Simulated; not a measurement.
# NaScSe2, r2SCAN: a self-consistent calculation at fixed positions

Program: an electronic-structure code (development build), plane waves with its own PAW datasets. The cell is strained, with displaced atoms. It was generated, and needn't be a real material.

## Input

Lengths are in Å, energies in eV and positions fractional. Keys for the starting density, mixing and convergence are left out.

```yaml
crystal:
  lattice:
    - [1.911549, 3.412049, 0.016916]
    - [-2.019973, 3.474647, -0.058277]
    - [0.168577, -2.337621, 6.910378]
  atoms:
    - { symbol: Na, position: [0.932775, 0.000887, 0.975835] }
    - { symbol: Sc, position: [0.511278, 0.469838, 0.47708] }
    - { symbol: Se, position: [0.247542, 0.242482, 0.714702] }
    - { symbol: Se, position: [0.728647, 0.743445, 0.263124] }
kpoints:
  mp_grid: { grid: [5, 5, 3], shift: [0.5, 0.0, 0.0] }
magnetization:
  spin_polarized: false
scf:
  occupations: { method: fermi_dirac }
  lower_state_search: "off"
hamiltonian:
  pseudopotentials: { kind: paw }
  xc: r2scan
basis:
  ecutwfc: 500
```

## Result

- Free energy: -14592.6956 eV per cell, -3648.1739 eV per atom (its zero depends on the PAW datasets)
- Energy extrapolated to zero smearing: -14592.6956 eV per cell
- Valence electrons: 52
- k-points at the start of the run: 38
- Spin: not polarised

Electrons near each atom are the smooth valence density's integral over a sphere (radii in Å: Na 1.40, Sc 1.40, Se 1.40). The spheres may overlap, only waves up to 11 Å⁻¹ are summed, and the values aren't ionic charges.

| Atom | Electrons |
|---|---|
| Na 1 | 8.27 |
| Sc 2 | 9.37 |
| Se 3 | 15.14 |
| Se 4 | 15.17 |

Long-wave Fourier components of the smooth valence density, as its integral over the cell times exp(-iG·r), in electrons:

| h k l | d, Å | Re | Im |
|---|---|---|---|
| 0 0 1 | 6.893 | -5.74 | -0.40 |
| 0 0 2 | 3.446 | -9.21 | 0.91 |
| 1 1 -1 | 3.401 | 4.79 | 2.25 |
| 0 1 0 | 3.390 | 0.32 | -1.32 |
| 1 0 0 | 3.337 | -1.81 | 3.23 |
| 0 1 -1 | 3.319 | -9.54 | -0.19 |
| 1 1 0 | 3.255 | -10.0 | 0.84 |
| 1 0 -1 | 3.176 | -9.27 | 0.30 |
| 1 1 -2 | 2.880 | 32.3 | -0.67 |
| 1 0 1 | 2.857 | 32.3 | 7.01 |
| 0 1 1 | 2.824 | 32.6 | 5.23 |
| 0 1 -2 | 2.706 | 6.44 | -1.97 |
| 1 1 1 | 2.631 | 1.83 | 2.32 |
| 1 0 -2 | 2.577 | 8.07 | 2.22 |

This state isn't known to be the ground state.
